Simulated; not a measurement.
# S3In2CdSe, PBE: a self-consistent calculation at fixed positions

Program: an electronic-structure code (development build), plane waves with its own PAW datasets. The cell is a crystal's, with a point defect. It was generated, and needn't be a real material.

## Input

Lengths are in Å, energies in eV and positions fractional. Keys for the starting density, mixing and convergence are left out.

```yaml
crystal:
  lattice:
    - [4.020428, -0.030128, -0.0017]
    - [-2.036306, 3.405728, -0.042297]
    - [-0.005527, -0.161938, 12.384303]
  atoms:
    - { symbol: S, position: [0.996021, 0.005024, 0.335646] }
    - { symbol: S, position: [0.326631, 0.666649, 0.100809] }
    - { symbol: In, position: [0.317252, 0.658526, 0.288733] }
    - { symbol: In, position: [0.341066, 0.686067, 0.79949] }
    - { symbol: Cd, position: [0.997163, 0.990269, 0.536205] }
    - { symbol: S, position: [0.673647, 0.341295, 0.92418] }
    - { symbol: Se, position: [0.323047, 0.669003, 0.609694] }
kpoints:
  mp_grid: { grid: [5, 5, 2], shift: [0.0, 0.0, 0.5] }
magnetization:
  spin_polarized: false
scf:
  occupations: { method: methfessel_paxton, width: 0.0105 }
  lower_state_search: "off"
hamiltonian:
  pseudopotentials: { kind: paw }
  xc: pbe
basis:
  ecutwfc: 420
```

## Result

- Free energy: -27624.4700 eV per cell, -3946.3529 eV per atom (its zero depends on the PAW datasets)
- Energy extrapolated to zero smearing: -27624.4700 eV per cell
- Valence electrons: 80
- k-points at the start of the run: 25
- Spin: not polarised

Electrons near each atom are the smooth valence density's integral over a sphere (radii in Å: S 1.32, In 1.40, Cd 1.40, Se 1.40). The spheres may overlap, only waves up to 11 Å⁻¹ are summed, and the values aren't ionic charges.

| Atom | Electrons |
|---|---|
| S 1 | 5.61 |
| S 2 | 5.14 |
| In 3 | 11.84 |
| In 4 | 11.45 |
| Cd 5 | 19.04 |
| S 6 | 5.02 |
| Se 7 | 15.43 |

Long-wave Fourier components of the smooth valence density, as its integral over the cell times exp(-iG·r), in electrons:

| h k l | d, Å | Re | Im |
|---|---|---|---|
| 0 0 1 | 12.381 | -23.2 | 8.34 |
| 0 0 2 | 6.191 | 2.12 | -6.92 |
| 0 0 3 | 4.127 | -4.60 | 22.6 |
| 1 -1 0 | 3.481 | -1.43 | 23.4 |
| 1 0 0 | 3.435 | 1.70 | -24.9 |
| 0 1 0 | 3.389 | 0.96 | 25.7 |
| 1 -1 1 | 3.362 | -16.3 | -10.3 |
| 1 -1 -1 | 3.341 | -10.7 | -3.33 |
| 1 0 -1 | 3.322 | -17.5 | 11.1 |
| 1 0 1 | 3.298 | -11.3 | 4.19 |
| 0 1 -1 | 3.291 | -9.18 | -6.46 |
| 0 1 1 | 3.248 | -17.9 | -9.63 |
| 0 0 4 | 3.095 | -0.13 | -30.1 |
| 1 -1 2 | 3.050 | 21.7 | -11.9 |

This state isn't known to be the ground state.
